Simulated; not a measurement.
# Yb3Bi6Mg6, r2SCAN: a self-consistent calculation at fixed positions

Program: an electronic-structure code (development build), plane waves with its own PAW datasets. The cell is a slab in vacuum. It was generated, and needn't be a real material.

## Input

Lengths are in Å, energies in eV and positions fractional. Keys for the starting density, mixing and convergence are left out.

```yaml
crystal:
  lattice:
    - [4.808274, 0.0, 0.0]
    - [-0.129705, 7.608699, 0.0]
    - [0.0, 0.0, 27.87289198]
  atoms:
    - { symbol: Yb, position: [0.072115, 0.004124, 0.3049558] }
    - { symbol: Yb, position: [0.581581, 0.9896, 0.44899659] }
    - { symbol: Yb, position: [0.078851, 0.984505, 0.59744012] }
    - { symbol: Bi, position: [0.065313, 0.246652, 0.4020864] }
    - { symbol: Bi, position: [0.586404, 0.230761, 0.54707416] }
    - { symbol: Bi, position: [0.070881, 0.226234, 0.69281815] }
    - { symbol: Bi, position: [0.575367, 0.75715, 0.35194546] }
    - { symbol: Bi, position: [0.074537, 0.743643, 0.49960348] }
    - { symbol: Bi, position: [0.575572, 0.745927, 0.64518435] }
    - { symbol: Mg, position: [0.07926, 0.627745, 0.39923544] }
    - { symbol: Mg, position: [0.570325, 0.61484, 0.54763213] }
    - { symbol: Mg, position: [0.073685, 0.610753, 0.6950442] }
    - { symbol: Mg, position: [0.588617, 0.36801, 0.35231354] }
    - { symbol: Mg, position: [0.076781, 0.356324, 0.49605568] }
    - { symbol: Mg, position: [0.568698, 0.357142, 0.64620494] }
kpoints:
  mp_grid: { grid: [4, 3, 1], shift: [0.0, 0.0, 0.0] }
magnetization:
  spin_polarized: false
scf:
  occupations: { method: fermi_dirac }
  lower_state_search: standard
hamiltonian:
  pseudopotentials: { kind: paw }
  xc: r2scan
efield:
  axis: 3
  dipole_correction: true
  amplitude: 0.227
basis:
  ecutwfc: 500
```

## Result

- Free energy: -127447.9265 eV per cell, -8496.5284 eV per atom (its zero depends on the PAW datasets)
- Energy extrapolated to zero smearing: -127447.7235 eV per cell
- Valence electrons: 222
- k-points at the start of the run: 7
- Spin: not polarised

Electrons near each atom are the smooth valence density's integral over a sphere (radii in Å: Yb 1.40, Bi 1.40, Mg 1.40). The spheres may overlap, only waves up to 11 Å⁻¹ are summed, and the values aren't ionic charges.

| Atom | Electrons |
|---|---|
| Yb 1 | 21.93 |
| Yb 2 | 21.94 |
| Yb 3 | 21.92 |
| Bi 4 | 13.10 |
| Bi 5 | 13.06 |
| Bi 6 | 12.92 |
| Bi 7 | 13.03 |
| Bi 8 | 13.07 |
| Bi 9 | 13.02 |
| Mg 10 | 8.85 |
| Mg 11 | 8.85 |
| Mg 12 | 8.72 |
| Mg 13 | 8.77 |
| Mg 14 | 8.88 |
| Mg 15 | 8.86 |

Long-wave Fourier components of the smooth valence density, as its integral over the cell times exp(-iG·r), in electrons:

| h k l | d, Å | Re | Im |
|---|---|---|---|
| 0 0 1 | 27.873 | -157 | -0.73 |
| 0 0 2 | 13.936 | 29.3 | 0.89 |
| 0 0 3 | 9.291 | 45.3 | -0.49 |
| 0 1 0 | 7.609 | 31.9 | 0.41 |
| 0 1 1 | 7.340 | -17.2 | -19.5 |
| 0 1 -1 | 7.340 | -25.7 | 16.1 |
| 0 0 4 | 6.968 | -28.4 | 0.23 |
| 0 1 2 | 6.678 | 1.65 | 9.28 |
| 0 1 -2 | 6.678 | 3.96 | -4.84 |
| 0 1 3 | 5.887 | -1.08 | 19.1 |
| 0 1 -3 | 5.887 | 9.64 | -16.4 |
| 0 0 5 | 5.575 | -17.2 | -0.94 |
| 0 1 4 | 5.139 | 4.69 | -21.7 |
| 0 1 -4 | 5.139 | -5.98 | 13.1 |

This state isn't known to be the ground state.
